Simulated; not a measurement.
# Lu2F2Ag2S6, a composed functional: a self-consistent calculation at fixed positions

Program: an electronic-structure code (development build), plane waves with its own PAW datasets. The cell is a known structure type with other elements put in, at an estimated volume. It was generated, and needn't be a real material.

## Input

Lengths are in Å, energies in eV and positions fractional. Keys for the starting density, mixing and convergence are left out.

```yaml
crystal:
  lattice:
    - [3.738295, 0.0, 0.0]
    - [1.869147, -6.1892, 0.0]
    - [0.0, 0.0, -9.578004]
  atoms:
    - { symbol: Lu, position: [0.0, 0.0, 0.0] }
    - { symbol: Lu, position: [0.0, 0.0, 0.5] }
    - { symbol: F, position: [0.74784, 0.50432, 0.75] }
    - { symbol: F, position: [0.25216, 0.49568, 0.25] }
    - { symbol: Ag, position: [0.47066, 0.05868, 0.75] }
    - { symbol: Ag, position: [0.52934, 0.94132, 0.25] }
    - { symbol: S, position: [0.36458, 0.27084, 0.9363] }
    - { symbol: S, position: [0.63542, 0.72916, 0.4363] }
    - { symbol: S, position: [0.63542, 0.72916, 0.0637] }
    - { symbol: S, position: [0.36458, 0.27084, 0.5637] }
    - { symbol: S, position: [0.0758, 0.8484, 0.75] }
    - { symbol: S, position: [0.9242, 0.1516, 0.25] }
kpoints:
  mp_grid: { grid: [5, 3, 2], shift: [0.0, 0.0, 0.0] }
magnetization:
  spin_polarized: false
scf:
  occupations: { method: gaussian, width: 0.0167 }
  lower_state_search: "off"
hamiltonian:
  pseudopotentials: { kind: paw }
  xc: { exchange: r2scan, correlation: pbe }
basis:
  ecutwfc: 500
```

## Result

- Free energy: -51744.7746 eV per cell, -4312.0645 eV per atom (its zero depends on the PAW datasets)
- Energy extrapolated to zero smearing: -51744.7741 eV per cell
- Valence electrons: 138
- k-points at the start of the run: 16
- Spin: not polarised

Electrons near each atom are the smooth valence density's integral over a sphere (radii in Å: Lu 1.40, F 0.96, Ag 1.40, S 1.32). The spheres may overlap, only waves up to 11 Å⁻¹ are summed, and the values aren't ionic charges.

| Atom | Electrons |
|---|---|
| Lu 1 | 23.15 |
| Lu 2 | 23.15 |
| F 3 | 6.57 |
| F 4 | 6.57 |
| Ag 5 | 18.73 |
| Ag 6 | 18.73 |
| S 7 | 5.40 |
| S 8 | 5.40 |
| S 9 | 5.40 |
| S 10 | 5.40 |
| S 11 | 5.54 |
| S 12 | 5.54 |

Long-wave Fourier components of the smooth valence density, as its integral over the cell times exp(-iG·r), in electrons:

| h k l | d, Å | Re | Im |
|---|---|---|---|
| 0 1 0 | 6.189 | 65.9 | 0.00 |
| 0 1 1 | 5.198 | 11.0 | 0.00 |
| 0 1 -1 | 5.198 | -11.0 | 0.00 |
| 0 0 2 | 4.789 | 0.80 | 0.00 |
| 0 1 2 | 3.788 | 18.7 | 0.00 |
| 0 1 -2 | 3.788 | 18.7 | 0.00 |
| 1 0 0 | 3.579 | 7.08 | 0.00 |
| 1 1 0 | 3.579 | 7.08 | 0.00 |
| 1 0 1 | 3.352 | -0.41 | 0.00 |
| 1 0 -1 | 3.352 | 0.41 | 0.00 |
| 1 1 1 | 3.352 | 0.41 | 0.00 |
| 1 1 -1 | 3.352 | -0.41 | 0.00 |
| 0 2 0 | 3.095 | 53.1 | 0.00 |
| 0 2 1 | 2.945 | 11.5 | 0.00 |

This state isn't known to be the ground state.
